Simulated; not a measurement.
# Cd2S8Lu4, r2SCAN: a self-consistent calculation at fixed positions

Program: an electronic-structure code (development build), plane waves with its own PAW datasets. The cell is a slab in vacuum. It was generated, and needn't be a real material.

## Input

Lengths are in Å, energies in eV and positions fractional. Keys for the starting density, mixing and convergence are left out.

```yaml
crystal:
  lattice:
    - [7.363267, 0.0, 0.0]
    - [-3.57562, 6.641414, 0.0]
    - [0.0, 0.0, 22.94844147]
  atoms:
    - { symbol: Cd, position: [0.736743, 0.217735, 0.55387239] }
    - { symbol: Cd, position: [0.416634, 0.589714, 0.62960448] }
    - { symbol: S, position: [0.102492, 0.395796, 0.37465818] }
    - { symbol: S, position: [0.920207, 0.574374, 0.52428183] }
    - { symbol: S, position: [0.589931, 0.412851, 0.38169814] }
    - { symbol: S, position: [0.07676, 0.891061, 0.38446395] }
    - { symbol: S, position: [0.587681, 0.86471, 0.37039552] }
    - { symbol: S, position: [0.453644, 0.099141, 0.52442922] }
    - { symbol: S, position: [0.396821, 0.539111, 0.5191248] }
    - { symbol: S, position: [0.95517, 0.071299, 0.52352046] }
    - { symbol: Lu, position: [0.743787, 0.737478, 0.45415541] }
    - { symbol: Lu, position: [0.247787, 0.202778, 0.4578012] }
    - { symbol: Lu, position: [0.238913, 0.680675, 0.45065124] }
    - { symbol: Lu, position: [0.065869, 0.875315, 0.59862059] }
kpoints:
  mp_grid: { grid: [3, 3, 1], shift: [0.5, 0.0, 0.0] }
magnetization:
  spin_polarized: false
scf:
  occupations: { method: fermi_dirac, width: 0.0936 }
  lower_state_search: "off"
hamiltonian:
  pseudopotentials: { kind: paw }
  xc: r2scan
efield:
  axis: 3
  dipole_correction: true
basis:
  ecutwfc: 500
```

## Result

- Free energy: -82768.2246 eV per cell, -5912.0160 eV per atom (its zero depends on the PAW datasets)
- Energy extrapolated to zero smearing: -82768.1209 eV per cell
- Valence electrons: 188
- k-points at the start of the run: 5
- Spin: not polarised

Electrons near each atom are the smooth valence density's integral over a sphere (radii in Å: Cd 1.40, S 1.32, Lu 1.40). The spheres may overlap, only waves up to 11 Å⁻¹ are summed, and the values aren't ionic charges.

| Atom | Electrons |
|---|---|
| Cd 1 | 19.24 |
| Cd 2 | 18.61 |
| S 3 | 5.08 |
| S 4 | 5.47 |
| S 5 | 5.01 |
| S 6 | 5.25 |
| S 7 | 5.03 |
| S 8 | 5.92 |
| S 9 | 5.54 |
| S 10 | 5.56 |
| Lu 11 | 22.87 |
| Lu 12 | 22.98 |
| Lu 13 | 22.88 |
| Lu 14 | 22.64 |

Long-wave Fourier components of the smooth valence density, as its integral over the cell times exp(-iG·r), in electrons:

| h k l | d, Å | Re | Im |
|---|---|---|---|
| 0 0 1 | 22.948 | -164 | 1.02 |
| 0 0 2 | 11.474 | 105 | 1.68 |
| 0 0 3 | 7.649 | -39.3 | -9.79 |
| 0 1 0 | 6.641 | -2.54 | 29.1 |
| 1 0 0 | 6.483 | 4.51 | -23.4 |
| 1 -1 0 | 6.396 | 24.8 | -1.86 |
| 0 1 1 | 6.380 | -2.05 | -20.8 |
| 0 1 -1 | 6.380 | 2.50 | -23.9 |
| 1 0 1 | 6.239 | -6.29 | 18.7 |
| 1 0 -1 | 6.239 | -5.36 | 19.1 |
| 1 -1 1 | 6.161 | -19.2 | 1.98 |
| 1 -1 -1 | 6.161 | -21.7 | 5.85 |
| 0 1 2 | 5.748 | 3.07 | 0.03 |
| 0 1 -2 | 5.748 | 5.74 | 11.9 |

This state isn't known to be the ground state.
